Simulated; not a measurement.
# Ga4Ni2Sc2ReN2F6, PBE: a self-consistent calculation at fixed positions

Program: an electronic-structure code (development build), plane waves with its own PAW datasets. The cell is a stack of two films. It was generated, and needn't be a real material.

## Input

Lengths are in Å, energies in eV and positions fractional. Keys for the starting density, mixing and convergence are left out.

```yaml
crystal:
  lattice:
    - [4.964712, 0.078901, 0.020105]
    - [0.099832, 6.397938, 0.003991]
    - [0.037456, 0.005876, 9.277806]
  atoms:
    - { symbol: Ga, position: [0.657989, 0.902127, 0.060676] }
    - { symbol: Ga, position: [0.873338, 0.394587, 0.389114] }
    - { symbol: Ga, position: [0.874215, 0.800239, 0.381236] }
    - { symbol: Ga, position: [0.632793, 0.300157, 0.04882] }
    - { symbol: Ni, position: [0.924258, 0.608259, 0.132631] }
    - { symbol: Ni, position: [0.632687, 0.107555, 0.305631] }
    - { symbol: Sc, position: [0.413173, 0.605027, 0.265344] }
    - { symbol: Sc, position: [0.118282, 0.112838, 0.179227] }
    - { symbol: Re, position: [0.449244, 0.12598, 0.579716] }
    - { symbol: "N", position: [0.156424, 0.11844, 0.930364] }
    - { symbol: "N", position: [0.735469, 0.618721, 0.750329] }
    - { symbol: F, position: [0.689881, 0.370186, 0.503979] }
    - { symbol: F, position: [0.685811, 0.117168, 0.750744] }
    - { symbol: F, position: [0.687539, 0.878865, 0.502714] }
    - { symbol: F, position: [0.216176, 0.34349, 0.664294] }
    - { symbol: F, position: [0.219032, 0.627898, 0.93457] }
    - { symbol: F, position: [0.232915, 0.875515, 0.662331] }
kpoints:
  mp_grid: { grid: [4, 3, 2], shift: [0.5, 0.0, 0.0] }
magnetization:
  spin_polarized: false
scf:
  occupations: { method: fermi_dirac }
  lower_state_search: "off"
hamiltonian:
  pseudopotentials: { kind: paw }
  xc: pbe
basis:
  ecutwfc: 420
```

## Result

- Free energy: -47546.5021 eV per cell, -2796.8531 eV per atom (its zero depends on the PAW datasets)
- Energy extrapolated to zero smearing: -47546.1096 eV per cell
- Valence electrons: 177
- k-points at the start of the run: 12
- Spin: not polarised

Electrons near each atom are the smooth valence density's integral over a sphere (radii in Å: Ga 1.40, Ni 1.38, Sc 1.40, Re 1.40, N 1.02, F 0.96). The spheres may overlap, only waves up to 11 Å⁻¹ are summed, and the values aren't ionic charges.

| Atom | Electrons |
|---|---|
| Ga 1 | 11.87 |
| Ga 2 | 14.67 |
| Ga 3 | 13.76 |
| Ga 4 | 11.76 |
| Ni 5 | 17.44 |
| Ni 6 | 17.77 |
| Sc 7 | 9.40 |
| Sc 8 | 9.50 |
| Re 9 | 13.54 |
| N 10 | 4.22 |
| N 11 | 4.03 |
| F 12 | 7.15 |
| F 13 | 6.62 |
| F 14 | 6.97 |
| F 15 | 6.63 |
| F 16 | 6.51 |
| F 17 | 6.58 |

Long-wave Fourier components of the smooth valence density, as its integral over the cell times exp(-iG·r), in electrons:

| h k l | d, Å | Re | Im |
|---|---|---|---|
| 0 0 1 | 9.278 | -8.14 | -37.9 |
| 0 1 0 | 6.396 | 10.7 | -10.5 |
| 0 1 1 | 5.268 | -3.66 | 15.5 |
| 0 1 -1 | 5.263 | -14.9 | 5.21 |
| 1 0 0 | 4.963 | -8.16 | 37.7 |
| 0 0 2 | 4.639 | 1.03 | -15.7 |
| 1 0 1 | 4.391 | 37.6 | -16.6 |
| 1 0 -1 | 4.361 | -20.5 | 1.57 |
| 1 1 0 | 3.982 | -20.7 | 23.6 |
| 1 -1 0 | 3.862 | -24.7 | -16.1 |
| 0 1 2 | 3.757 | -4.25 | -2.45 |
| 0 1 -2 | 3.753 | -0.59 | 2.49 |
| 1 1 1 | 3.669 | 12.3 | 4.27 |
| 1 1 -1 | 3.650 | -2.19 | -4.14 |

This state isn't known to be the ground state.
